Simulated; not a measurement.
# ZrCAuMgAs, r2SCAN: a self-consistent calculation at fixed positions

Program: an electronic-structure code (development build), plane waves with its own PAW datasets. The cell is a stack of two films. It was generated, and needn't be a real material.

## Input

Lengths are in Å, energies in eV and positions fractional. Keys for the starting density, mixing and convergence are left out.

```yaml
crystal:
  lattice:
    - [3.819395, 0.008424, -0.007697]
    - [1.916993, 3.307898, 0.004032]
    - [-0.014961, 0.017687, 7.486117]
  atoms:
    - { symbol: Zr, position: [0.180122, 0.792264, 0.202719] }
    - { symbol: C, position: [0.482889, 0.171419, 0.066585] }
    - { symbol: Au, position: [0.16294, 0.712325, 0.656318] }
    - { symbol: Mg, position: [0.901029, 0.346875, 0.502129] }
    - { symbol: As, position: [0.511582, 0.05903, 0.81987] }
kpoints:
  mp_grid: { grid: [5, 5, 3], shift: [0.0, 0.5, 0.0] }
magnetization:
  spin_polarized: false
scf:
  occupations: { method: fermi_dirac }
  lower_state_search: "off"
hamiltonian:
  pseudopotentials: { kind: paw }
  xc: r2scan
basis:
  ecutwfc: 500
```

## Result

- Free energy: -24399.8806 eV per cell, -4879.9761 eV per atom (its zero depends on the PAW datasets)
- Energy extrapolated to zero smearing: -24399.8387 eV per cell
- Valence electrons: 60
- k-points at the start of the run: 38
- Spin: not polarised

Electrons near each atom are the smooth valence density's integral over a sphere (radii in Å: Zr 1.40, C 1.06, Au 1.40, Mg 1.40, As 1.40). The spheres may overlap, only waves up to 11 Å⁻¹ are summed, and the values aren't ionic charges.

| Atom | Electrons |
|---|---|
| Zr 1 | 9.81 |
| C 2 | 3.74 |
| Au 3 | 18.24 |
| Mg 4 | 9.42 |
| As 5 | 14.46 |

Long-wave Fourier components of the smooth valence density, as its integral over the cell times exp(-iG·r), in electrons:

| h k l | d, Å | Re | Im |
|---|---|---|---|
| 0 0 1 | 7.486 | -6.63 | 15.7 |
| 0 0 2 | 3.743 | -8.78 | -10.5 |
| 1 1 0 | 3.313 | 4.38 | 9.44 |
| 0 1 0 | 3.304 | 5.55 | 6.29 |
| 1 0 0 | 3.300 | 2.19 | -11.9 |
| 1 1 -1 | 3.031 | 0.76 | 12.7 |
| 1 1 1 | 3.028 | -17.1 | 0.14 |
| 0 1 1 | 3.028 | 9.38 | 1.76 |
| 1 0 -1 | 3.026 | -17.4 | 5.31 |
| 0 1 -1 | 3.017 | 12.6 | -6.65 |
| 1 0 1 | 3.013 | -12.5 | -5.28 |
| 0 0 3 | 2.495 | -8.72 | 0.95 |
| 0 1 2 | 2.483 | 3.58 | -4.45 |
| 1 0 -2 | 2.483 | 16.6 | 20.9 |

This state isn't known to be the ground state.
